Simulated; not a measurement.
# C2Nd, a composed functional: a self-consistent calculation at fixed positions

Program: an electronic-structure code (development build), plane waves with its own PAW datasets. The cell is strained, with displaced atoms. It was generated, and needn't be a real material.

## Input

Lengths are in Å, energies in eV and positions fractional. Keys for the starting density, mixing and convergence are left out.

```yaml
crystal:
  lattice:
    - [-0.073749, 3.798289, 0.037085]
    - [3.914788, -0.073749, -0.040924]
    - [1.954747, 1.831253, -3.30218]
  atoms:
    - { symbol: C, position: [0.378497, 0.428987, 0.181267] }
    - { symbol: C, position: [0.612838, 0.577082, 0.830012] }
    - { symbol: Nd, position: [0.0097, 0.997608, 0.022796] }
kpoints:
  mp_grid: { grid: [5, 5, 6], shift: [0.5, 0.0, 0.5] }
magnetization:
  spin_polarized: false
scf:
  occupations: { method: methfessel_paxton, width: 0.0329 }
  lower_state_search: standard
hamiltonian:
  pseudopotentials: { kind: paw }
  xc: { exchange: r2scan, correlation: pbesol }
basis:
  ecutwfc: 500
```

## Result

- Free energy: -7858.4834 eV per cell, -2619.4945 eV per atom (its zero depends on the PAW datasets)
- Energy extrapolated to zero smearing: -7858.4834 eV per cell
- Valence electrons: 22
- k-points at the start of the run: 75
- Spin: not polarised

Electrons near each atom are the smooth valence density's integral over a sphere (radii in Å: C 1.06, Nd 1.40). The spheres may overlap, only waves up to 11 Å⁻¹ are summed, and the values aren't ionic charges.

| Atom | Electrons |
|---|---|
| C 1 | 4.48 |
| C 2 | 4.47 |
| Nd 3 | 11.46 |

Long-wave Fourier components of the smooth valence density, as its integral over the cell times exp(-iG·r), in electrons:

| h k l | d, Å | Re | Im |
|---|---|---|---|
| 0 1 1 | 3.395 | 3.16 | -0.73 |
| 0 1 0 | 3.336 | 2.61 | 0.20 |
| 1 0 0 | 3.317 | 3.48 | -0.56 |
| 0 0 1 | 3.299 | 9.38 | -1.12 |
| 1 0 1 | 3.264 | 2.15 | -1.43 |
| 1 -1 0 | 2.777 | 10.3 | -0.25 |
| 1 1 1 | 2.674 | 9.76 | -1.16 |
| 1 -1 -1 | 2.155 | 4.30 | 0.30 |
| 1 -1 1 | 2.096 | 5.44 | -0.77 |
| 1 1 2 | 2.078 | 4.77 | -1.23 |
| 1 1 0 | 2.077 | 4.45 | -0.15 |
| 0 2 1 | 1.956 | 5.28 | -0.50 |
| 0 1 2 | 1.934 | 3.12 | -0.80 |
| 1 0 -1 | 1.919 | 3.32 | 0.26 |

This state isn't known to be the ground state.
